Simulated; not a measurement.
# BaS, LDA: a self-consistent calculation at fixed positions

Program: an electronic-structure code (development build), plane waves with its own PAW datasets. The cell is a known structure type with other elements put in, at an estimated volume, with no exact symmetry. It was generated, and needn't be a real material.

## Input

Lengths are in Å, energies in eV and positions fractional. Keys for the starting density, mixing and convergence are left out.

```yaml
crystal:
  lattice:
    - [-0.00373912, 3.42637909, 3.43579265]
    - [3.3533003, 0.07190728, 3.36014726]
    - [3.31439765, 3.31183105, 0.11080892]
  atoms:
    - { symbol: Ba, position: [0.98772, 0.011357, 0.991677] }
    - { symbol: S, position: [0.494213, 0.494701, 0.518323] }
kpoints:
  mp_grid: { grid: [5, 5, 5], shift: [0.0, 0.0, 0.5] }
magnetization:
  spin_polarized: false
scf:
  occupations: { method: fermi_dirac }
  lower_state_search: "off"
hamiltonian:
  pseudopotentials: { kind: paw }
  xc: lda
basis:
  ecutwfc: 420
```

## Result

- Free energy: -6653.1481 eV per cell, -3326.5741 eV per atom (its zero depends on the PAW datasets)
- Energy extrapolated to zero smearing: -6653.1481 eV per cell
- Valence electrons: 16
- k-points at the start of the run: 63
- Spin: not polarised

Electrons near each atom are the smooth valence density's integral over a sphere (radii in Å: Ba 1.40, S 1.32). The spheres may overlap, only waves up to 11 Å⁻¹ are summed, and the values aren't ionic charges.

| Atom | Electrons |
|---|---|
| Ba 1 | 7.30 |
| S 2 | 5.21 |

Long-wave Fourier components of the smooth valence density, as its integral over the cell times exp(-iG·r), in electrons:

| h k l | d, Å | Re | Im |
|---|---|---|---|
| 1 0 0 | 3.927 | 1.15 | 0.25 |
| 1 1 1 | 3.921 | 1.16 | 0.47 |
| 0 1 0 | 3.810 | 1.12 | -0.48 |
| 0 0 1 | 3.751 | 1.14 | 0.68 |
| 1 1 0 | 3.338 | 7.29 | 0.25 |
| 0 1 1 | 3.335 | 7.27 | -0.34 |
| 1 0 1 | 3.329 | 7.22 | 0.27 |
| 2 1 1 | 2.426 | 3.65 | 0.27 |
| 1 2 1 | 2.373 | 3.43 | -0.04 |
| 1 -1 0 | 2.372 | 3.40 | 0.29 |
| 1 0 -1 | 2.347 | 3.30 | 0.26 |
| 1 1 2 | 2.341 | 3.25 | -0.02 |
| 0 1 -1 | 2.294 | 3.04 | -0.02 |
| 2 2 1 | 2.048 | 0.33 | 0.05 |

This state isn't known to be the ground state.
